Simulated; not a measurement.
# Ta2O5, LDA with spin-orbit coupling: a self-consistent calculation at fixed positions

Program: an electronic-structure code (development build), plane waves with its own PAW datasets. The cell is strained, with displaced atoms. It was generated, and needn't be a real material.

## Input

Lengths are in Å, energies in eV and positions fractional. Keys for the starting density, mixing and convergence are left out.

```yaml
crystal:
  lattice:
    - [2.70454336, 2.37260298, 0.03789178]
    - [2.73221496, -2.40337262, -0.03868788]
    - [1.90308831, -0.10138459, -5.54583793]
  atoms:
    - { symbol: Ta, position: [0.20715867, 0.22748391, 0.73449989] }
    - { symbol: Ta, position: [0.76699461, 0.75362361, 0.27150542] }
    - { symbol: O, position: [0.32724263, 0.0016609, 0.06458308] }
    - { symbol: O, position: [0.99258138, 0.66254794, 0.93071913] }
    - { symbol: O, position: [0.76646971, 0.39485175, 0.67348247] }
    - { symbol: O, position: [0.58211307, 0.23925244, 0.3168852] }
    - { symbol: O, position: [0.21135802, 0.81098874, 0.47925498] }
kpoints:
  mp_grid: { grid: [5, 5, 3], shift: [0.5, 0.0, 0.0] }
magnetization:
  noncollinear: true
  spin_orbit: true
scf:
  occupations: { method: cold, width: 0.0778 }
hamiltonian:
  pseudopotentials: { kind: paw_fr }
  xc: lda
basis:
  ecutwfc: 420
```

## Result

- Free energy: -22187.5658 eV per cell, -3169.6523 eV per atom (its zero depends on the PAW datasets)
- Energy extrapolated to zero smearing: -22187.5658 eV per cell
- Valence electrons: 56
- k-points at the start of the run: 38
- Spin: spinor wavefunctions, with every site's spin moment under 0.01 μB

Electrons near each atom are the smooth valence density's integral over a sphere (radii in Å: Ta 1.40, O 0.95). The spheres may overlap, only waves up to 11 Å⁻¹ are summed, and the values aren't ionic charges.

| Atom | Electrons |
|---|---|
| Ta 1 | 11.98 |
| Ta 2 | 11.61 |
| O 3 | 5.71 |
| O 4 | 5.70 |
| O 5 | 5.95 |
| O 6 | 5.82 |
| O 7 | 5.72 |

Long-wave Fourier components of the smooth valence density, as its integral over the cell times exp(-iG·r), in electrons:

| h k l | d, Å | Re | Im |
|---|---|---|---|
| 0 0 1 | 5.543 | -2.44 | -0.69 |
| 0 1 0 | 3.499 | 1.82 | 0.84 |
| 1 0 0 | 3.498 | 2.81 | -1.37 |
| 0 1 1 | 3.352 | 13.1 | -3.67 |
| 1 0 1 | 3.263 | 11.5 | 5.52 |
| 0 0 2 | 2.772 | -6.83 | 1.38 |
| 1 0 -1 | 2.726 | -5.28 | -9.37 |
| 1 1 1 | 2.689 | -2.06 | 0.45 |
| 0 1 -1 | 2.678 | -6.96 | 7.32 |
| 1 1 0 | 2.571 | -6.36 | -2.00 |
| 0 1 2 | 2.489 | -1.47 | 8.40 |
| 1 0 2 | 2.417 | 0.06 | -7.91 |
| 1 -1 0 | 2.387 | -1.67 | -14.4 |
| 1 1 2 | 2.292 | -2.68 | -0.11 |

This state isn't known to be the ground state.
